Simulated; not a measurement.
# Ni6Si3, r2SCAN: a self-consistent calculation at fixed positions

Program: an electronic-structure code (development build), plane waves with its own PAW datasets. The cell is a known structure type with other elements put in, at an estimated volume. It was generated, and needn't be a real material.

## Input

Lengths are in Å, energies in eV and positions fractional. Keys for the starting density, mixing and convergence are left out.

```yaml
crystal:
  lattice:
    - [3.0650773, 5.30886978, 0.0]
    - [-3.0650773, 5.30886978, 0.0]
    - [0.0, 0.0, 3.23965935]
  atoms:
    - { symbol: Ni, position: [0.2636, 0.7364, 0.0] }
    - { symbol: Ni, position: [0.7364, 0.0, 0.0] }
    - { symbol: Ni, position: [0.0, 0.2636, 0.0] }
    - { symbol: Ni, position: [0.6062, 0.3938, 0.5] }
    - { symbol: Ni, position: [0.3938, 0.0, 0.5] }
    - { symbol: Ni, position: [0.0, 0.6062, 0.5] }
    - { symbol: Si, position: [0.33333, 0.33334, 0.0] }
    - { symbol: Si, position: [0.66667, 0.66666, 0.0] }
    - { symbol: Si, position: [0.0, 0.0, 0.5] }
kpoints:
  mp_grid: { grid: [4, 4, 6], shift: [0.0, 0.0, 0.0] }
magnetization:
  spin_polarized: false
scf:
  occupations: { method: fermi_dirac, width: 0.1012 }
  lower_state_search: "off"
hamiltonian:
  pseudopotentials: { kind: paw }
  xc: r2scan
basis:
  ecutwfc: 500
```

## Result

- Free energy: -36993.3520 eV per cell, -4110.3724 eV per atom (its zero depends on the PAW datasets)
- Energy extrapolated to zero smearing: -36993.3102 eV per cell
- Valence electrons: 120
- k-points at the start of the run: 16
- Spin: not polarised

Electrons near each atom are the smooth valence density's integral over a sphere (radii in Å: Ni 1.38, Si 1.40). The spheres may overlap, only waves up to 11 Å⁻¹ are summed, and the values aren't ionic charges.

| Atom | Electrons |
|---|---|
| Ni 1 | 18.14 |
| Ni 2 | 18.14 |
| Ni 3 | 18.14 |
| Ni 4 | 17.84 |
| Ni 5 | 17.84 |
| Ni 6 | 17.84 |
| Si 7 | 3.79 |
| Si 8 | 3.79 |
| Si 9 | 4.07 |

Long-wave Fourier components of the smooth valence density, as its integral over the cell times exp(-iG·r), in electrons:

| h k l | d, Å | Re | Im |
|---|---|---|---|
| 1 1 0 | 5.309 | 4.24 | 0.00 |
| 0 1 0 | 5.309 | 4.24 | 0.00 |
| 1 0 0 | 5.309 | 4.24 | 0.00 |
| 0 0 1 | 3.240 | 1.29 | 0.00 |
| 1 2 0 | 3.065 | -31.0 | -0.62 |
| 2 1 0 | 3.065 | -31.0 | 0.62 |
| 1 -1 0 | 3.065 | -31.0 | -0.62 |
| 0 1 1 | 2.765 | 16.7 | 0.00 |
| 0 1 -1 | 2.765 | 16.7 | 0.00 |
| 1 0 1 | 2.765 | 16.7 | 0.00 |
| 1 0 -1 | 2.765 | 16.7 | 0.00 |
| 1 1 1 | 2.765 | 16.7 | 0.00 |
| 1 1 -1 | 2.765 | 16.7 | 0.00 |
| 2 2 0 | 2.654 | 6.37 | 0.00 |

This state isn't known to be the ground state.
